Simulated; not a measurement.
# Ho2Rh4, PBE: a self-consistent calculation at fixed positions

Program: an electronic-structure code (development build), plane waves with its own PAW datasets. The cell is a known structure type with other elements put in, then strained and with its atoms displaced. It was generated, and needn't be a real material.

## Input

Lengths are in Å, energies in eV and positions fractional. Keys for the starting density, mixing and convergence are left out.

```yaml
crystal:
  lattice:
    - [-0.041988, 3.697709, 3.78048]
    - [3.749413, -0.013176, 3.751668]
    - [3.725396, 3.64488, 0.010841]
  atoms:
    - { symbol: Ho, position: [0.005676, 0.991479, 0.005446] }
    - { symbol: Ho, position: [0.23713, 0.272114, 0.23503] }
    - { symbol: Rh, position: [0.609833, 0.648308, 0.613261] }
    - { symbol: Rh, position: [0.12574, 0.616339, 0.627756] }
    - { symbol: Rh, position: [0.620229, 0.624848, 0.119145] }
    - { symbol: Rh, position: [0.61227, 0.12877, 0.635524] }
kpoints:
  mp_grid: { grid: [4, 4, 4], shift: [0.5, 0.5, 0.0] }
magnetization:
  spin_polarized: false
scf:
  occupations: { method: fermi_dirac }
  lower_state_search: "off"
hamiltonian:
  pseudopotentials: { kind: paw }
  xc: pbe
basis:
  ecutwfc: 420
```

## Result

- Free energy: -48249.1762 eV per cell, -8041.5294 eV per atom (its zero depends on the PAW datasets)
- Energy extrapolated to zero smearing: -48248.4494 eV per cell
- Valence electrons: 110
- k-points at the start of the run: 32
- Spin: not polarised

Electrons near each atom are the smooth valence density's integral over a sphere (radii in Å: Ho 1.40, Rh 1.40). The spheres may overlap, only waves up to 11 Å⁻¹ are summed, and the values aren't ionic charges.

| Atom | Electrons |
|---|---|
| Ho 1 | 19.06 |
| Ho 2 | 19.07 |
| Rh 3 | 16.43 |
| Rh 4 | 16.43 |
| Rh 5 | 16.44 |
| Rh 6 | 16.42 |

Long-wave Fourier components of the smooth valence density, as its integral over the cell times exp(-iG·r), in electrons:

| h k l | d, Å | Re | Im |
|---|---|---|---|
| 1 0 0 | 4.357 | -3.10 | -0.12 |
| 0 1 0 | 4.312 | -4.06 | 4.05 |
| 1 1 1 | 4.292 | -2.41 | -3.38 |
| 0 0 1 | 4.274 | -0.45 | 2.39 |
| 1 1 0 | 3.760 | -1.57 | 1.18 |
| 0 1 1 | 3.758 | 0.22 | 0.98 |
| 1 0 1 | 3.677 | 1.90 | -3.60 |
| 1 0 -1 | 2.664 | 24.6 | 1.36 |
| 1 2 1 | 2.652 | 24.6 | 2.18 |
| 1 -1 0 | 2.652 | 24.1 | 3.73 |
| 2 1 1 | 2.643 | 24.5 | 1.00 |
| 0 1 -1 | 2.615 | 23.7 | -3.19 |
| 1 1 2 | 2.605 | 24.2 | -1.49 |
| 1 -1 -1 | 2.278 | 21.1 | 21.2 |

This state isn't known to be the ground state.
